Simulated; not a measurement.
# SmN, r2SCAN +U: a self-consistent calculation at fixed positions

Program: an electronic-structure code (development build), plane waves with its own PAW datasets. The cell is a known structure type with other elements put in, at an estimated volume. It was generated, and needn't be a real material.

## Input

Lengths are in Å, energies in eV and positions fractional. Keys for the starting density, mixing and convergence are left out.

```yaml
crystal:
  lattice:
    - [0.0, 2.45575551, 2.45575551]
    - [2.45575551, 0.0, 2.45575551]
    - [2.45575551, 2.45575551, 0.0]
  symmetry: { detect: false, time_reversal: true }
  atoms:
    - { symbol: Sm, position: [0.0, 0.0, 0.0], spin: 5.0 }
    - { symbol: "N", position: [0.5, 0.5, 0.5] }
kpoints:
  mp_grid: { grid: [6, 6, 6], shift: [0.0, 0.0, 0.0] }
magnetization:
  spin_polarized: true
scf:
  occupations: { method: fermi_dirac }
hamiltonian:
  pseudopotentials: { kind: paw }
  xc: r2scan
  hubbard:
    projectors: all-electron-ortho-atomic
    sites: [{ species: Sm, l: f, u_eff: 6.91 }]
basis:
  ecutwfc: 500
```

## Result

- Free energy: -8645.1491 eV per cell, -4322.5746 eV per atom (its zero depends on the PAW datasets)
- Energy extrapolated to zero smearing: -8645.1465 eV per cell
- Valence electrons: 21
- k-points at the start of the run: 112
- Spin: collinear
- Total spin moment of the cell: about 5.0 μB

Electrons near each atom are the smooth valence density's integral over a sphere (radii in Å: Sm 1.40, N 1.02). The spheres may overlap, only waves up to 11 Å⁻¹ are summed, and the values aren't ionic charges. The spin moments are the program's own, from other spheres that don't overlap.

| Atom | Electrons | Spin moment, μB |
|---|---|---|
| Sm 1 | 13.79 | 4.94 |
| N 2 | 4.91 | -0.16 |

Eigenvalues of the Hubbard occupation matrices (spin up; spin down):

- Sm 1 4f: 0.02 0.02 1.00 1.00 1.00 1.00 1.00; 0.00 0.00 0.00 0.00 0.01 0.01 0.01

Long-wave Fourier components of the smooth valence density, as its integral over the cell times exp(-iG·r), in electrons:

| h k l | d, Å | Re | Im |
|---|---|---|---|
| 0 0 1 | 2.836 | 4.76 | 0.00 |
| 0 1 0 | 2.836 | 4.76 | 0.00 |
| 1 0 0 | 2.836 | 4.76 | 0.00 |
| 1 1 1 | 2.836 | 4.76 | 0.00 |
| 0 1 1 | 2.456 | 9.78 | 0.00 |
| 1 0 1 | 2.456 | 9.81 | 0.00 |
| 1 1 0 | 2.456 | 9.80 | 0.00 |
| 1 2 1 | 1.736 | 5.24 | 0.00 |
| 2 1 1 | 1.736 | 5.23 | 0.00 |
| 0 1 -1 | 1.736 | 5.23 | 0.00 |
| 1 0 -1 | 1.736 | 5.24 | 0.00 |
| 1 1 2 | 1.736 | 5.23 | 0.00 |
| 1 -1 0 | 1.736 | 5.23 | 0.00 |
| 0 1 2 | 1.481 | 1.50 | 0.00 |

This state isn't known to be the ground state. An open f shell has many self-consistent states, and a run often ends in a higher one.
